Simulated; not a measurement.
# Mn4V2Ga2, r2SCAN with spin-orbit coupling: a self-consistent calculation at fixed positions

Program: an electronic-structure code (development build), plane waves with its own PAW datasets. The cell is strained, with displaced atoms. It was generated, and needn't be a real material.

## Input

Lengths are in Å, energies in eV and positions fractional. Keys for the starting density, mixing and convergence are left out.

```yaml
crystal:
  lattice:
    - [-3.123301, -0.005041, 3.060942]
    - [3.071754, -0.000345, 3.009394]
    - [0.004696, 5.897952, -0.005387]
  atoms:
    - { symbol: Mn, position: [0.971339, 0.535356, 0.237876] }
    - { symbol: Mn, position: [0.493137, 0.962685, 0.77062] }
    - { symbol: Mn, position: [0.046109, 0.582362, 0.727155] }
    - { symbol: Mn, position: [0.519638, 0.004504, 0.249617] }
    - { symbol: V, position: [0.980419, 0.964266, 0.479995] }
    - { symbol: V, position: [0.544347, 0.459216, 0.036284] }
    - { symbol: Ga, position: [0.958748, 0.0336, 0.003676] }
    - { symbol: Ga, position: [0.486671, 0.43215, 0.506818] }
kpoints:
  mp_grid: { grid: [4, 4, 3], shift: [0.5, 0.0, 0.5] }
magnetization:
  noncollinear: true
  spin_orbit: true
scf:
  occupations: { method: fermi_dirac }
hamiltonian:
  pseudopotentials: { kind: paw_fr }
  xc: r2scan
basis:
  ecutwfc: 500
```

## Result

- Free energy: -29016.7676 eV per cell, -3627.0960 eV per atom (its zero depends on the PAW datasets)
- Energy extrapolated to zero smearing: -29016.6226 eV per cell
- Valence electrons: 112
- k-points at the start of the run: 24
- Spin: spinor wavefunctions, with every site's spin moment under 0.01 μB

Electrons near each atom are the smooth valence density's integral over a sphere (radii in Å: Mn 1.40, V 1.40, Ga 1.40). The spheres may overlap, only waves up to 11 Å⁻¹ are summed, and the values aren't ionic charges.

| Atom | Electrons |
|---|---|
| Mn 1 | 14.88 |
| Mn 2 | 14.59 |
| Mn 3 | 14.69 |
| Mn 4 | 14.84 |
| V 5 | 12.42 |
| V 6 | 12.45 |
| Ga 7 | 12.42 |
| Ga 8 | 12.32 |

Long-wave Fourier components of the smooth valence density, as the integral over the cell of the density times exp(-iG·r), in electrons:

| h k l | d, Å | Re | Im |
|---|---|---|---|
| 0 0 1 | 5.898 | 0.68 | -4.03 |
| 1 0 0 | 4.372 | -0.63 | 5.69 |
| 0 1 0 | 4.299 | 2.40 | 4.48 |
| 1 0 -1 | 3.516 | -8.67 | 5.43 |
| 1 0 1 | 3.508 | 7.40 | 5.17 |
| 0 1 -1 | 3.475 | 9.21 | -3.81 |
| 0 1 1 | 3.474 | -3.16 | -1.46 |
| 1 -1 0 | 3.097 | -8.42 | -7.78 |
| 1 1 0 | 3.035 | -4.78 | 14.5 |
| 0 0 2 | 2.949 | -7.04 | -4.72 |
| 1 -1 -1 | 2.744 | 1.18 | 6.57 |
| 1 -1 1 | 2.740 | -5.57 | 1.51 |
| 1 1 -1 | 2.700 | 2.71 | -8.85 |
| 1 1 1 | 2.697 | -1.92 | -7.03 |

A later search on this cell and these settings reached a lower state, so the state above isn't the ground state.
